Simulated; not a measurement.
# P2Ni2Ca, r2SCAN: a self-consistent calculation at fixed positions

Program: an electronic-structure code (development build), plane waves with its own PAW datasets. The cell is a known structure type with other elements put in, at an estimated volume. It was generated, and needn't be a real material.

## Input

Lengths are in Å, energies in eV and positions fractional. Keys for the starting density, mixing and convergence are left out.

```yaml
crystal:
  lattice:
    - [0.0, 3.800769, 0.0]
    - [3.800769, 0.0, 0.0]
    - [1.900385, 1.900385, -4.922267]
  atoms:
    - { symbol: P, position: [0.3643, 0.3643, 0.2714] }
    - { symbol: P, position: [0.6357, 0.6357, 0.7286] }
    - { symbol: Ni, position: [0.75, 0.25, 0.5] }
    - { symbol: Ni, position: [0.25, 0.75, 0.5] }
    - { symbol: Ca, position: [0.0, 0.0, 0.0] }
kpoints:
  mp_grid: { grid: [5, 5, 4], shift: [0.5, 0.5, 0.0] }
magnetization:
  spin_polarized: false
scf:
  occupations: { method: fermi_dirac }
  lower_state_search: "off"
hamiltonian:
  pseudopotentials: { kind: paw }
  xc: r2scan
basis:
  ecutwfc: 500
```

## Result

- Free energy: -15035.0744 eV per cell, -3007.0149 eV per atom (its zero depends on the PAW datasets)
- Energy extrapolated to zero smearing: -15035.0399 eV per cell
- Valence electrons: 56
- k-points at the start of the run: 33
- Spin: not polarised

Electrons near each atom are the smooth valence density's integral over a sphere (radii in Å: P 1.39, Ni 1.38, Ca 1.40). The spheres may overlap, only waves up to 11 Å⁻¹ are summed, and the values aren't ionic charges.

| Atom | Electrons |
|---|---|
| P 1 | 5.06 |
| P 2 | 5.06 |
| Ni 3 | 18.37 |
| Ni 4 | 18.37 |
| Ca 5 | 8.61 |

Long-wave Fourier components of the smooth valence density, as its integral over the cell times exp(-iG·r), in electrons:

| h k l | d, Å | Re | Im |
|---|---|---|---|
| 0 0 1 | 4.922 | -25.4 | 0.00 |
| 0 1 0 | 3.546 | 3.23 | 0.00 |
| 0 1 1 | 3.546 | 3.23 | 0.00 |
| 1 0 0 | 3.546 | 3.23 | 0.00 |
| 1 0 1 | 3.546 | 3.23 | 0.00 |
| 1 -1 0 | 2.688 | -18.1 | 0.00 |
| 1 1 1 | 2.688 | -18.1 | 0.00 |
| 0 1 2 | 2.484 | 6.44 | 0.00 |
| 1 0 2 | 2.484 | 6.44 | 0.00 |
| 0 1 -1 | 2.484 | 6.45 | 0.00 |
| 1 0 -1 | 2.484 | 6.45 | 0.00 |
| 0 0 2 | 2.461 | 27.0 | 0.00 |
| 1 1 0 | 2.359 | 28.0 | 0.00 |
| 1 1 2 | 2.359 | 28.0 | 0.00 |

This state isn't known to be the ground state.
